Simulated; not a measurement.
# V2Ce2F4O4, r2SCAN: a self-consistent calculation at fixed positions

Program: an electronic-structure code (development build), plane waves with its own PAW datasets. The cell is a known structure type with other elements put in, then strained and with its atoms displaced. It was generated, and needn't be a real material.

## Input

Lengths are in Å, energies in eV and positions fractional. Keys for the starting density, mixing and convergence are left out.

```yaml
crystal:
  lattice:
    - [6.627815, -0.109603, -0.130554]
    - [-0.062382, 3.897158, 0.072724]
    - [-2.744858, 0.178441, 7.348789]
  atoms:
    - { symbol: V, position: [0.362275, 0.231022, 0.283579] }
    - { symbol: V, position: [0.644325, 0.766851, 0.714221] }
    - { symbol: Ce, position: [0.133574, 0.247577, 0.701177] }
    - { symbol: Ce, position: [0.856045, 0.746492, 0.288304] }
    - { symbol: F, position: [0.12166, 0.240445, 0.389734] }
    - { symbol: F, position: [0.873073, 0.736793, 0.610148] }
    - { symbol: F, position: [0.632258, 0.248221, 0.25405] }
    - { symbol: F, position: [0.368773, 0.755933, 0.747785] }
    - { symbol: O, position: [0.603742, 0.26206, 0.646909] }
    - { symbol: O, position: [0.396944, 0.76174, 0.357485] }
    - { symbol: O, position: [0.215031, 0.251506, 0.062337] }
    - { symbol: O, position: [0.792088, 0.754945, 0.953597] }
kpoints:
  mp_grid: { grid: [3, 5, 3], shift: [0.5, 0.0, 0.0] }
magnetization:
  spin_polarized: false
scf:
  occupations: { method: fermi_dirac }
  lower_state_search: standard
hamiltonian:
  pseudopotentials: { kind: paw }
  xc: r2scan
basis:
  ecutwfc: 500
```

## Result

- Free energy: -24538.1522 eV per cell, -2044.8460 eV per atom (its zero depends on the PAW datasets)
- Energy extrapolated to zero smearing: -24537.8146 eV per cell
- Valence electrons: 102
- k-points at the start of the run: 23
- Spin: not polarised

Electrons near each atom are the smooth valence density's integral over a sphere (radii in Å: V 1.40, Ce 1.40, F 0.96, O 0.95). The spheres may overlap, only waves up to 11 Å⁻¹ are summed, and the values aren't ionic charges.

| Atom | Electrons |
|---|---|
| V 1 | 13.46 |
| V 2 | 12.96 |
| Ce 3 | 9.27 |
| Ce 4 | 9.28 |
| F 5 | 6.77 |
| F 6 | 6.79 |
| F 7 | 6.81 |
| F 8 | 6.78 |
| O 9 | 5.64 |
| O 10 | 5.64 |
| O 11 | 5.72 |
| O 12 | 5.64 |

Long-wave Fourier components of the smooth valence density, as its integral over the cell times exp(-iG·r), in electrons:

| h k l | d, Å | Re | Im |
|---|---|---|---|
| 0 0 1 | 7.290 | -17.2 | -0.65 |
| 1 0 0 | 6.162 | -8.50 | 0.86 |
| 1 0 -1 | 5.894 | 10.3 | -0.23 |
| 1 0 1 | 4.032 | -8.64 | 0.48 |
| 0 1 0 | 3.894 | 2.33 | 0.06 |
| 1 0 -2 | 3.810 | 9.03 | 0.45 |
| 0 0 2 | 3.645 | -31.2 | -1.49 |
| 0 1 1 | 3.487 | -21.3 | -0.43 |
| 0 1 -1 | 3.384 | 20.8 | 1.19 |
| 1 -1 -1 | 3.320 | 16.0 | 0.51 |
| 1 -1 0 | 3.318 | 23.1 | -1.19 |
| 2 0 -1 | 3.307 | -22.4 | 0.58 |
| 1 1 0 | 3.266 | -25.8 | -1.11 |
| 1 1 -1 | 3.182 | -12.2 | 0.89 |

This state isn't known to be the ground state.
